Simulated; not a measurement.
# RhF6O2, LDA +U: a self-consistent calculation at fixed positions

Program: an electronic-structure code (development build), plane waves with its own PAW datasets. The cell is strained, with displaced atoms. It was generated, and needn't be a real material.

## Input

Lengths are in Å, energies in eV and positions fractional. Keys for the starting density, mixing and convergence are left out.

```yaml
crystal:
  lattice:
    - [5.030431, 0.018949, 0.027481]
    - [1.092615, 5.058644, -0.021085]
    - [0.061634, 1.005159, 4.933255]
  atoms:
    - { symbol: Rh, position: [0.999337, 0.993941, 0.00114] }
    - { symbol: F, position: [0.096879, 0.242767, 0.678872] }
    - { symbol: F, position: [0.909587, 0.762685, 0.342302] }
    - { symbol: O, position: [0.537124, 0.566652, 0.544373] }
    - { symbol: O, position: [0.46146, 0.428876, 0.395031] }
    - { symbol: F, position: [0.206535, 0.6857, 0.911543] }
    - { symbol: F, position: [0.75941, 0.327204, 0.073314] }
    - { symbol: F, position: [0.283435, 0.053511, 0.156673] }
    - { symbol: F, position: [0.695071, 0.950878, 0.809557] }
kpoints:
  mp_grid: { grid: [4, 4, 4], shift: [0.0, 0.5, 0.5] }
magnetization:
  spin_polarized: true
scf:
  occupations: { method: fermi_dirac }
hamiltonian:
  pseudopotentials: { kind: paw }
  xc: lda
  hubbard:
    projectors: all-electron-ortho-atomic
    sites:
      - { species: Rh, l: d, u_eff: 1.55 }
      - { species: O, l: p, u_eff: 0.0 }
    v: [{ species: [Rh, O], l: [d, p], v: 0.64, r_cut: 4.309 }]
basis:
  ecutwfc: 420
```

## Result

- Free energy: -12135.8360 eV per cell, -1348.4262 eV per atom (its zero depends on the PAW datasets)
- Energy extrapolated to zero smearing: -12135.7773 eV per cell
- Valence electrons: 71
- k-points at the start of the run: 32
- Spin: collinear
- Total spin moment of the cell: about 1.0 μB

Electrons near each atom are the smooth valence density's integral over a sphere (radii in Å: Rh 1.40, F 0.96, O 0.95). The spheres may overlap, only waves up to 11 Å⁻¹ are summed, and the values aren't ionic charges. The spin moments are the program's own, from other spheres that don't overlap.

| Atom | Electrons | Spin moment, μB |
|---|---|---|
| Rh 1 | 17.13 | 0.94 |
| F 2 | 6.55 | 0.10 |
| F 3 | 6.54 | 0.13 |
| O 4 | 5.66 | -0.41 |
| O 5 | 5.65 | -0.41 |
| F 6 | 6.62 | 0.16 |
| F 7 | 6.56 | 0.14 |
| F 8 | 6.68 | 0.22 |
| F 9 | 6.59 | 0.22 |

Long-wave Fourier components of the smooth valence density, as its integral over the cell times exp(-iG·r), in electrons:

| h k l | d, Å | Re | Im |
|---|---|---|---|
| 0 1 0 | 4.958 | 11.7 | 0.41 |
| 0 0 1 | 4.938 | 15.3 | -0.20 |
| 1 0 0 | 4.912 | 12.9 | -0.16 |
| 1 1 0 | 3.939 | 16.6 | 1.18 |
| 0 1 1 | 3.898 | 20.0 | 0.84 |
| 1 0 -1 | 3.526 | 14.3 | -2.48 |
| 1 0 1 | 3.441 | 14.8 | 0.36 |
| 1 1 1 | 3.304 | 12.7 | -2.75 |
| 0 1 -1 | 3.202 | 17.7 | -2.55 |
| 1 -1 0 | 3.165 | 15.7 | -1.98 |
| 1 1 -1 | 2.895 | 12.3 | 1.64 |
| 1 -1 -1 | 2.852 | 9.95 | 0.24 |
| 1 -1 1 | 2.510 | -24.8 | -4.30 |
| 0 2 0 | 2.479 | 5.32 | 1.39 |

This state isn't known to be the ground state.
